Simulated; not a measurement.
# GdPbAu, PBE: a self-consistent calculation at fixed positions

Program: an electronic-structure code (development build), plane waves with its own PAW datasets. The cell is strained, with displaced atoms. It was generated, and needn't be a real material.

## Input

Lengths are in Å, energies in eV and positions fractional. Keys for the starting density, mixing and convergence are left out.

```yaml
crystal:
  lattice:
    - [0.049092, 3.448708, 3.472356]
    - [3.527971, 0.07964, 3.441808]
    - [3.565072, 3.455261, 0.042539]
  atoms:
    - { symbol: Gd, position: [0.474908, 0.504167, 0.508751] }
    - { symbol: Pb, position: [0.007884, 0.998453, 0.001493] }
    - { symbol: Au, position: [0.258937, 0.227366, 0.25316] }
kpoints:
  mp_grid: { grid: [5, 5, 5], shift: [0.0, 0.0, 0.0] }
magnetization:
  spin_polarized: false
scf:
  occupations: { method: tetrahedron }
  lower_state_search: "off"
hamiltonian:
  pseudopotentials: { kind: paw }
  xc: pbe
basis:
  ecutwfc: 420
```

## Result

- Free energy: -34382.4214 eV per cell, -11460.8071 eV per atom (its zero depends on the PAW datasets)
- Valence electrons: 51
- k-points at the start of the run: 63
- Spin: not polarised

Electrons near each atom are the smooth valence density's integral over a sphere (radii in Å: Gd 1.40, Pb 1.40, Au 1.40). The spheres may overlap, only waves up to 11 Å⁻¹ are summed, and the values aren't ionic charges.

| Atom | Electrons |
|---|---|
| Gd 1 | 15.84 |
| Pb 2 | 12.10 |
| Au 3 | 17.94 |

Long-wave Fourier components of the smooth valence density, as its integral over the cell times exp(-iG·r), in electrons:

| h k l | d, Å | Re | Im |
|---|---|---|---|
| 1 1 1 | 4.056 | -4.19 | 13.0 |
| 0 0 1 | 3.989 | -3.52 | -13.7 |
| 1 0 0 | 3.981 | -3.92 | -16.8 |
| 0 1 0 | 3.933 | -1.21 | -13.6 |
| 0 1 1 | 3.521 | 7.38 | -2.59 |
| 1 1 0 | 3.435 | 7.08 | 0.06 |
| 1 0 1 | 3.411 | 7.06 | 1.68 |
| 1 1 2 | 2.481 | 24.3 | 0.29 |
| 1 2 1 | 2.463 | 23.8 | 2.18 |
| 1 0 -1 | 2.455 | 23.8 | 1.26 |
| 2 1 1 | 2.447 | 23.6 | 1.54 |
| 1 -1 0 | 2.420 | 23.2 | -0.61 |
| 0 1 -1 | 2.395 | 23.1 | 1.84 |
| 1 2 2 | 2.133 | -1.13 | -7.77 |

This state isn't known to be the ground state.
